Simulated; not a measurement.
# Se4Si2, PBE: a self-consistent calculation at fixed positions

Program: an electronic-structure code (development build), plane waves with its own PAW datasets. The cell is a known structure type with other elements put in, at an estimated volume. It was generated, and needn't be a real material.

## Input

Lengths are in Å, energies in eV and positions fractional. Keys for the starting density, mixing and convergence are left out.

```yaml
crystal:
  lattice:
    - [0.0, 0.0, 5.922626]
    - [5.09109, -2.967714, 2.961313]
    - [5.09109, 2.967714, -2.961313]
  atoms:
    - { symbol: Se, position: [0.2088, 0.9094, 0.327] }
    - { symbol: Se, position: [0.7912, 0.0906, 0.673] }
    - { symbol: Se, position: [0.2912, 0.327, 0.9094] }
    - { symbol: Se, position: [0.7088, 0.673, 0.0906] }
    - { symbol: Si, position: [0.25, 0.0, 0.0] }
    - { symbol: Si, position: [0.75, 0.0, 0.0] }
kpoints:
  mp_grid: { grid: [4, 4, 4], shift: [0.0, 0.0, 0.0] }
magnetization:
  spin_polarized: false
scf:
  occupations: { method: fermi_dirac }
  lower_state_search: "off"
hamiltonian:
  pseudopotentials: { kind: paw }
  xc: pbe
basis:
  ecutwfc: 420
```

## Result

- Free energy: -23150.5828 eV per cell, -3858.4305 eV per atom (its zero depends on the PAW datasets)
- Energy extrapolated to zero smearing: -23150.5828 eV per cell
- Valence electrons: 72
- k-points at the start of the run: 18
- Spin: not polarised

Electrons near each atom are the smooth valence density's integral over a sphere (radii in Å: Se 1.40, Si 1.40). The spheres may overlap, only waves up to 11 Å⁻¹ are summed, and the values aren't ionic charges.

| Atom | Electrons |
|---|---|
| Se 1 | 15.15 |
| Se 2 | 15.15 |
| Se 3 | 15.15 |
| Se 4 | 15.15 |
| Si 5 | 3.75 |
| Si 6 | 3.75 |

Long-wave Fourier components of the smooth valence density, as its integral over the cell times exp(-iG·r), in electrons:

| h k l | d, Å | Re | Im |
|---|---|---|---|
| 0 0 1 | 5.128 | 15.3 | 0.00 |
| 0 1 0 | 5.128 | 15.3 | 0.00 |
| 0 1 1 | 5.091 | 9.70 | 0.00 |
| 1 0 -2 | 3.236 | -43.9 | 0.00 |
| 1 1 1 | 3.236 | -43.9 | 0.00 |
| 1 2 0 | 3.236 | 43.9 | 0.00 |
| 1 -1 -1 | 3.236 | 43.9 | 0.00 |
| 0 1 -1 | 2.968 | -35.2 | 0.00 |
| 2 1 -1 | 2.961 | 41.7 | 0.00 |
| 0 1 2 | 2.946 | -5.01 | 0.00 |
| 0 2 1 | 2.946 | -5.01 | 0.00 |
| 1 0 1 | 2.567 | -13.2 | 0.00 |
| 1 1 -2 | 2.567 | -13.2 | 0.00 |
| 1 2 -1 | 2.567 | 13.2 | 0.00 |

This state isn't known to be the ground state.
